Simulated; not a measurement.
# Rb2PtCl6, r2SCAN: a self-consistent calculation at fixed positions

Program: an electronic-structure code (development build), plane waves with its own PAW datasets. The cell is a slab in vacuum. It was generated, and needn't be a real material.

## Input

Lengths are in Å, energies in eV and positions fractional. Keys for the starting density, mixing and convergence are left out.

```yaml
crystal:
  lattice:
    - [7.21336, 0.0, 0.0]
    - [3.540266, 6.133843, 0.0]
    - [0.0, 0.0, 14.823588]
  atoms:
    - { symbol: Rb, position: [0.504768, 0.486878, 0.29468] }
    - { symbol: Rb, position: [0.831961, 0.829975, 0.107377] }
    - { symbol: Pt, position: [0.162458, 0.170979, 0.193619] }
    - { symbol: Cl, position: [0.323279, 0.320785, 0.109905] }
    - { symbol: Cl, position: [0.01946, 0.48378, 0.297059] }
    - { symbol: Cl, position: [0.026506, 0.999762, 0.286583] }
    - { symbol: Cl, position: [0.32799, 0.834237, 0.112645] }
    - { symbol: Cl, position: [0.515068, 0.023529, 0.291281] }
    - { symbol: Cl, position: [0.845843, 0.347454, 0.094908] }
kpoints:
  mp_grid: { grid: [3, 3, 1], shift: [0.5, 0.5, 0.0] }
magnetization:
  spin_polarized: false
scf:
  occupations: { method: fermi_dirac, width: 0.0592 }
  lower_state_search: "off"
hamiltonian:
  pseudopotentials: { kind: paw }
  xc: r2scan
basis:
  ecutwfc: 500
```

## Result

- Free energy: -25605.9876 eV per cell, -2845.1097 eV per atom (its zero depends on the PAW datasets)
- Energy extrapolated to zero smearing: -25605.9876 eV per cell
- Valence electrons: 78
- k-points at the start of the run: 5
- Spin: not polarised

Electrons near each atom are the smooth valence density's integral over a sphere (radii in Å: Rb 1.40, Pt 1.40, Cl 1.28). The spheres may overlap, only waves up to 11 Å⁻¹ are summed, and the values aren't ionic charges.

| Atom | Electrons |
|---|---|
| Rb 1 | 7.44 |
| Rb 2 | 7.44 |
| Pt 3 | 16.85 |
| Cl 4 | 6.26 |
| Cl 5 | 6.16 |
| Cl 6 | 6.23 |
| Cl 7 | 6.19 |
| Cl 8 | 6.12 |
| Cl 9 | 6.14 |

Long-wave Fourier components of the smooth valence density, as its integral over the cell times exp(-iG·r), in electrons:

| h k l | d, Å | Re | Im |
|---|---|---|---|
| 0 0 1 | 14.824 | 21.2 | -62.5 |
| 0 0 2 | 7.412 | -29.1 | -22.8 |
| 1 0 0 | 6.247 | 8.43 | -13.9 |
| 1 1 0 | 6.189 | -8.92 | -12.6 |
| 0 1 0 | 6.134 | 6.80 | -14.8 |
| 1 0 1 | 5.757 | -8.91 | -10.6 |
| 1 0 -1 | 5.757 | 17.8 | 3.33 |
| 1 1 1 | 5.711 | -15.4 | 2.42 |
| 1 1 -1 | 5.711 | 6.93 | -12.5 |
| 0 1 1 | 5.668 | -10.1 | -10.0 |
| 0 1 -1 | 5.668 | 16.8 | 2.87 |
| 0 0 3 | 4.941 | -5.81 | 2.40 |
| 1 0 2 | 4.777 | -11.2 | 4.54 |
| 1 0 -2 | 4.777 | 3.55 | 17.6 |

This state isn't known to be the ground state.
